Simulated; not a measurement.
# Mo2Gd2Hg2Se6, PBE: a self-consistent calculation at fixed positions

Program: an electronic-structure code (development build), plane waves with its own PAW datasets. The cell is a known structure type with other elements put in, then strained and with its atoms displaced. It was generated, and needn't be a real material.

## Input

Lengths are in Å, energies in eV and positions fractional. Keys for the starting density, mixing and convergence are left out.

```yaml
crystal:
  lattice:
    - [4.178467, 0.052539, 0.035387]
    - [1.9917, -7.441468, 0.179533]
    - [-0.091971, 0.226577, -10.50925]
  atoms:
    - { symbol: Mo, position: [0.692486, 0.530164, 0.759355] }
    - { symbol: Mo, position: [0.184275, 0.506708, 0.260569] }
    - { symbol: Gd, position: [0.021285, 0.01281, 0.988325] }
    - { symbol: Gd, position: [0.97993, 0.000998, 0.498195] }
    - { symbol: Hg, position: [0.461807, 0.095152, 0.724595] }
    - { symbol: Hg, position: [0.51717, 0.897994, 0.244152] }
    - { symbol: Se, position: [0.325455, 0.256839, 0.980239] }
    - { symbol: Se, position: [0.537715, 0.763421, 0.455583] }
    - { symbol: Se, position: [0.64594, 0.801504, 0.051071] }
    - { symbol: Se, position: [0.408086, 0.192686, 0.519985] }
    - { symbol: Se, position: [0.109802, 0.864479, 0.719091] }
    - { symbol: Se, position: [0.916398, 0.172563, 0.231559] }
kpoints:
  mp_grid: { grid: [5, 3, 2], shift: [0.5, 0.5, 0.5] }
magnetization:
  spin_polarized: false
scf:
  occupations: { method: fermi_dirac }
  lower_state_search: "off"
hamiltonian:
  pseudopotentials: { kind: paw }
  xc: pbe
basis:
  ecutwfc: 420
```

## Result

- Free energy: -88996.5476 eV per cell, -7416.3790 eV per atom (its zero depends on the PAW datasets)
- Energy extrapolated to zero smearing: -88995.4567 eV per cell
- Valence electrons: 200
- k-points at the start of the run: 15
- Spin: not polarised

Electrons near each atom are the smooth valence density's integral over a sphere (radii in Å: Mo 1.40, Gd 1.40, Hg 1.40, Se 1.40). The spheres may overlap, only waves up to 11 Å⁻¹ are summed, and the values aren't ionic charges.

| Atom | Electrons |
|---|---|
| Mo 1 | 12.02 |
| Mo 2 | 12.01 |
| Gd 3 | 16.07 |
| Gd 4 | 16.26 |
| Hg 5 | 18.80 |
| Hg 6 | 18.94 |
| Se 7 | 14.99 |
| Se 8 | 15.10 |
| Se 9 | 15.50 |
| Se 10 | 15.41 |
| Se 11 | 15.12 |
| Se 12 | 14.95 |

Long-wave Fourier components of the smooth valence density, as its integral over the cell times exp(-iG·r), in electrons:

| h k l | d, Å | Re | Im |
|---|---|---|---|
| 0 0 1 | 10.501 | -3.85 | -4.64 |
| 0 1 0 | 7.461 | 64.7 | 0.22 |
| 0 1 -1 | 6.211 | -12.4 | -7.24 |
| 0 1 1 | 5.960 | 1.68 | -1.59 |
| 0 0 2 | 5.250 | -2.20 | -10.7 |
| 0 1 -2 | 4.385 | 16.7 | 7.32 |
| 0 1 2 | 4.208 | 15.5 | -18.7 |
| 1 0 0 | 4.050 | -19.4 | -8.84 |
| 1 1 0 | 3.995 | -17.5 | -11.1 |
| 1 0 -1 | 3.786 | 1.65 | 6.41 |
| 1 0 1 | 3.771 | 17.7 | -0.34 |
| 1 1 -1 | 3.771 | 1.69 | -9.75 |
| 0 2 0 | 3.730 | -0.12 | -1.53 |
| 1 1 1 | 3.699 | -16.6 | 7.23 |

This state isn't known to be the ground state.
